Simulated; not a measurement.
# Co2O6BaPr, PBE: a self-consistent calculation at fixed positions

Program: an electronic-structure code (development build), plane waves with its own PAW datasets. The cell is strained, with displaced atoms. It was generated, and needn't be a real material.

## Input

Lengths are in Å, energies in eV and positions fractional. Keys for the starting density, mixing and convergence are left out.

```yaml
crystal:
  lattice:
    - [3.765625, 0.003681, 0.001218]
    - [0.003681, 3.761763, 0.000549]
    - [0.002379, 0.001072, 7.344829]
  atoms:
    - { symbol: Co, position: [0.512373, 0.468872, 0.262492] }
    - { symbol: Co, position: [0.52105, 0.482655, 0.750509] }
    - { symbol: O, position: [0.493175, 0.995399, 0.211011] }
    - { symbol: O, position: [0.00287, 0.546094, 0.220464] }
    - { symbol: O, position: [0.512607, 0.978249, 0.759122] }
    - { symbol: O, position: [0.983083, 0.505259, 0.764851] }
    - { symbol: Ba, position: [0.022499, 0.018233, 0.007777] }
    - { symbol: Pr, position: [0.998833, 0.996436, 0.506045] }
    - { symbol: O, position: [0.527589, 0.482716, 0.991738] }
    - { symbol: O, position: [0.487638, 0.502002, 0.489429] }
kpoints:
  mp_grid: { grid: [5, 5, 3], shift: [0.5, 0.5, 0.5] }
magnetization:
  spin_polarized: false
scf:
  occupations: { method: fermi_dirac }
  lower_state_search: "off"
hamiltonian:
  pseudopotentials: { kind: paw }
  xc: pbe
basis:
  ecutwfc: 420
```

## Result

- Free energy: -26541.0074 eV per cell, -2654.1007 eV per atom (its zero depends on the PAW datasets)
- Energy extrapolated to zero smearing: -26540.7267 eV per cell
- Valence electrons: 93
- k-points at the start of the run: 38
- Spin: not polarised

Electrons near each atom are the smooth valence density's integral over a sphere (radii in Å: Co 1.39, O 0.95, Ba 1.40, Pr 1.40). The spheres may overlap, only waves up to 11 Å⁻¹ are summed, and the values aren't ionic charges.

| Atom | Electrons |
|---|---|
| Co 1 | 18.44 |
| Co 2 | 18.49 |
| O 3 | 5.72 |
| O 4 | 5.69 |
| O 5 | 5.71 |
| O 6 | 5.74 |
| Ba 7 | 7.75 |
| Pr 8 | 10.35 |
| O 9 | 5.72 |
| O 10 | 5.81 |

Long-wave Fourier components of the smooth valence density, as its integral over the cell times exp(-iG·r), in electrons:

| h k l | d, Å | Re | Im |
|---|---|---|---|
| 0 0 1 | 7.345 | -0.50 | 0.23 |
| 1 0 0 | 3.766 | -24.9 | 3.32 |
| 0 1 0 | 3.762 | -24.5 | -2.62 |
| 0 0 2 | 3.672 | -24.0 | -0.28 |
| 1 0 1 | 3.352 | -3.25 | 0.55 |
| 1 0 -1 | 3.350 | 0.70 | 0.41 |
| 0 1 1 | 3.349 | -1.51 | -0.92 |
| 0 1 -1 | 3.348 | -0.60 | -0.44 |
| 1 1 0 | 2.664 | 22.5 | 0.99 |
| 1 -1 0 | 2.659 | 21.7 | -7.73 |
| 1 0 2 | 2.630 | 21.4 | -5.64 |
| 1 0 -2 | 2.628 | 22.2 | -0.17 |
| 0 1 2 | 2.628 | 22.6 | -3.19 |
| 0 1 -2 | 2.627 | 21.0 | 5.28 |

This state isn't known to be the ground state.
